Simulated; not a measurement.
# TeCdBr, r2SCAN with spin-orbit coupling: a self-consistent calculation at fixed positions

Program: an electronic-structure code (development build), plane waves with its own PAW datasets. The cell is a known structure type with other elements put in, at an estimated volume. It was generated, and needn't be a real material.

## Input

Lengths are in Å, energies in eV and positions fractional. Keys for the starting density, mixing and convergence are left out.

```yaml
crystal:
  lattice:
    - [4.024987, 0.0, 0.0]
    - [-2.012494, 3.485745, 0.0]
    - [0.0, 0.0, 6.33014]
  atoms:
    - { symbol: Te, position: [0.6667, 0.3333, 0.4227] }
    - { symbol: Cd, position: [0.3333, 0.6667, 0.7214] }
    - { symbol: Br, position: [0.0, 0.0, 0.0] }
kpoints:
  mp_grid: { grid: [5, 5, 3], shift: [0.0, 0.0, 0.5] }
magnetization:
  noncollinear: true
  spin_orbit: true
scf:
  occupations: { method: fermi_dirac }
hamiltonian:
  pseudopotentials: { kind: paw_fr }
  xc: r2scan
basis:
  ecutwfc: 500
```

## Result

- Free energy: -18034.2334 eV per cell, -6011.4111 eV per atom (its zero depends on the PAW datasets)
- Energy extrapolated to zero smearing: -18034.2042 eV per cell
- Valence electrons: 43
- k-points at the start of the run: 24
- Spin: spinor wavefunctions, with every site's spin moment under 0.01 μB

Electrons near each atom are the smooth valence density's integral over a sphere (radii in Å: Te 1.40, Cd 1.40, Br 1.40). The spheres may overlap, only waves up to 11 Å⁻¹ are summed, and the values aren't ionic charges.

| Atom | Electrons |
|---|---|
| Te 1 | 13.97 |
| Cd 2 | 18.55 |
| Br 3 | 6.05 |

Long-wave Fourier components of the smooth valence density, as its integral over the cell times exp(-iG·r), in electrons:

| h k l | d, Å | Re | Im |
|---|---|---|---|
| 0 0 1 | 6.330 | -9.74 | 11.2 |
| 0 1 0 | 3.486 | -8.96 | 3.55 |
| 1 0 0 | 3.486 | -8.96 | -3.55 |
| 1 -1 0 | 3.486 | -8.98 | 3.55 |
| 0 0 2 | 3.165 | -4.28 | 3.08 |
| 0 1 1 | 3.053 | -6.99 | 0.71 |
| 0 1 -1 | 3.053 | 23.8 | 9.60 |
| 1 0 1 | 3.053 | 23.8 | -9.60 |
| 1 0 -1 | 3.053 | -6.99 | -0.71 |
| 1 -1 1 | 3.053 | -6.98 | 0.70 |
| 1 -1 -1 | 3.053 | 23.8 | 9.60 |
| 0 1 2 | 2.343 | 13.2 | -13.5 |
| 0 1 -2 | 2.343 | -3.93 | -11.5 |
| 1 0 2 | 2.343 | -3.93 | 11.5 |

This state isn't known to be the ground state.
